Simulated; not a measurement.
# F6NaHgCs2, PBE: a self-consistent calculation at fixed positions

Program: an electronic-structure code (development build), plane waves with its own PAW datasets. The cell is a known structure type with other elements put in, then strained and with its atoms displaced. It was generated, and needn't be a real material.

## Input

Lengths are in Å, energies in eV and positions fractional. Keys for the starting density, mixing and convergence are left out.

```yaml
crystal:
  lattice:
    - [0.048925, 4.397366, 4.50328]
    - [4.433565, -0.012548, 4.564754]
    - [4.434628, 4.459902, -0.013611]
  atoms:
    - { symbol: F, position: [0.754591, 0.242511, 0.261336] }
    - { symbol: F, position: [0.271862, 0.742147, 0.26881] }
    - { symbol: F, position: [0.225108, 0.763062, 0.773794] }
    - { symbol: F, position: [0.754081, 0.267497, 0.78243] }
    - { symbol: F, position: [0.261497, 0.24298, 0.740175] }
    - { symbol: F, position: [0.76702, 0.752861, 0.21931] }
    - { symbol: Na, position: [0.501557, 0.490751, 0.498723] }
    - { symbol: Hg, position: [0.97067, 0.043951, 0.002456] }
    - { symbol: Cs, position: [0.234391, 0.23108, 0.272652] }
    - { symbol: Cs, position: [0.752212, 0.765971, 0.740435] }
kpoints:
  mp_grid: { grid: [4, 4, 4], shift: [0.5, 0.5, 0.5] }
magnetization:
  spin_polarized: false
scf:
  occupations: { method: gaussian, width: 0.0112 }
  lower_state_search: "off"
hamiltonian:
  pseudopotentials: { kind: paw }
  xc: pbe
basis:
  ecutwfc: 420
```

## Result

- Free energy: -31495.2684 eV per cell, -3149.5268 eV per atom (its zero depends on the PAW datasets)
- Energy extrapolated to zero smearing: -31495.2672 eV per cell
- Valence electrons: 89
- k-points at the start of the run: 32
- Spin: not polarised

Electrons near each atom are the smooth valence density's integral over a sphere (radii in Å: F 0.96, Na 1.40, Hg 1.40, Cs 1.40). The spheres may overlap, only waves up to 11 Å⁻¹ are summed, and the values aren't ionic charges.

| Atom | Electrons |
|---|---|
| F 1 | 6.70 |
| F 2 | 6.63 |
| F 3 | 6.62 |
| F 4 | 6.73 |
| F 5 | 6.66 |
| F 6 | 6.64 |
| Na 7 | 8.56 |
| Hg 8 | 18.68 |
| Cs 9 | 6.71 |
| Cs 10 | 6.71 |

Long-wave Fourier components of the smooth valence density, as its integral over the cell times exp(-iG·r), in electrons:

| h k l | d, Å | Re | Im |
|---|---|---|---|
| 0 0 1 | 5.180 | 9.42 | -0.36 |
| 0 1 0 | 5.177 | 9.61 | -4.78 |
| 1 1 1 | 5.160 | 8.59 | -2.52 |
| 1 0 0 | 5.084 | 9.72 | 3.10 |
| 1 1 0 | 4.540 | 25.3 | -1.47 |
| 1 0 1 | 4.434 | 25.5 | 5.55 |
| 0 1 1 | 4.409 | 24.5 | -2.63 |
| 0 1 -1 | 3.199 | 14.7 | -1.81 |
| 1 2 1 | 3.180 | 13.5 | -7.08 |
| 1 0 -1 | 3.146 | 15.0 | 4.35 |
| 2 1 1 | 3.146 | 15.4 | 6.00 |
| 1 1 2 | 3.145 | 16.0 | 7.34 |
| 1 -1 0 | 3.109 | 13.7 | 3.94 |
| 1 2 0 | 2.743 | 1.49 | -4.66 |

This state isn't known to be the ground state.
